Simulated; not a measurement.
# La2Cu4, PBE: a self-consistent calculation at fixed positions

Program: an electronic-structure code (development build), plane waves with its own PAW datasets. The cell is strained, with displaced atoms. It was generated, and needn't be a real material.

## Input

Lengths are in Å, energies in eV and positions fractional. Keys for the starting density, mixing and convergence are left out.

```yaml
crystal:
  lattice:
    - [2.029613, 3.799726, -0.028471]
    - [-2.210785, 3.87543, 3.757856]
    - [2.237623, -3.948716, 3.845332]
  atoms:
    - { symbol: La, position: [0.979622, 0.996021, 0.044861] }
    - { symbol: La, position: [0.012561, 0.471656, 0.481606] }
    - { symbol: Cu, position: [0.365186, 0.448024, 0.111545] }
    - { symbol: Cu, position: [0.332187, 0.939435, 0.593428] }
    - { symbol: Cu, position: [0.636263, 0.132084, 0.398933] }
    - { symbol: Cu, position: [0.683538, 0.581392, 0.873207] }
kpoints:
  mp_grid: { grid: [5, 4, 4], shift: [0.5, 0.5, 0.0] }
magnetization:
  spin_polarized: false
scf:
  occupations: { method: fermi_dirac }
  lower_state_search: "off"
hamiltonian:
  pseudopotentials: { kind: paw }
  xc: pbe
basis:
  ecutwfc: 420
```

## Result

- Free energy: -39001.4031 eV per cell, -6500.2339 eV per atom (its zero depends on the PAW datasets)
- Energy extrapolated to zero smearing: -39001.3395 eV per cell
- Valence electrons: 98
- k-points at the start of the run: 40
- Spin: not polarised

Electrons near each atom are the smooth valence density's integral over a sphere (radii in Å: La 1.40, Cu 1.40). The spheres may overlap, only waves up to 11 Å⁻¹ are summed, and the values aren't ionic charges.

| Atom | Electrons |
|---|---|
| La 1 | 8.21 |
| La 2 | 8.27 |
| Cu 3 | 18.65 |
| Cu 4 | 18.55 |
| Cu 5 | 18.67 |
| Cu 6 | 18.51 |

Long-wave Fourier components of the smooth valence density, as its integral over the cell times exp(-iG·r), in electrons:

| h k l | d, Å | Re | Im |
|---|---|---|---|
| 0 0 1 | 5.419 | -3.31 | -2.53 |
| 0 1 0 | 5.338 | -3.64 | -4.62 |
| 1 1 -1 | 3.852 | -24.3 | 10.3 |
| 0 1 -1 | 3.805 | -12.2 | 6.55 |
| 0 1 1 | 3.801 | -50.7 | 7.94 |
| 1 0 -1 | 3.762 | 5.32 | 2.16 |
| 1 1 0 | 3.722 | 4.28 | -0.87 |
| 1 0 0 | 3.642 | -24.3 | 1.06 |
| 1 1 -2 | 2.765 | -0.73 | 7.26 |
| 1 0 -2 | 2.731 | 43.1 | -3.59 |
| 1 2 -1 | 2.728 | -2.57 | 1.59 |
| 0 0 2 | 2.709 | 17.4 | -0.32 |
| 1 2 0 | 2.680 | 27.6 | -6.28 |
| 0 2 0 | 2.669 | 32.9 | -6.36 |

This state isn't known to be the ground state.
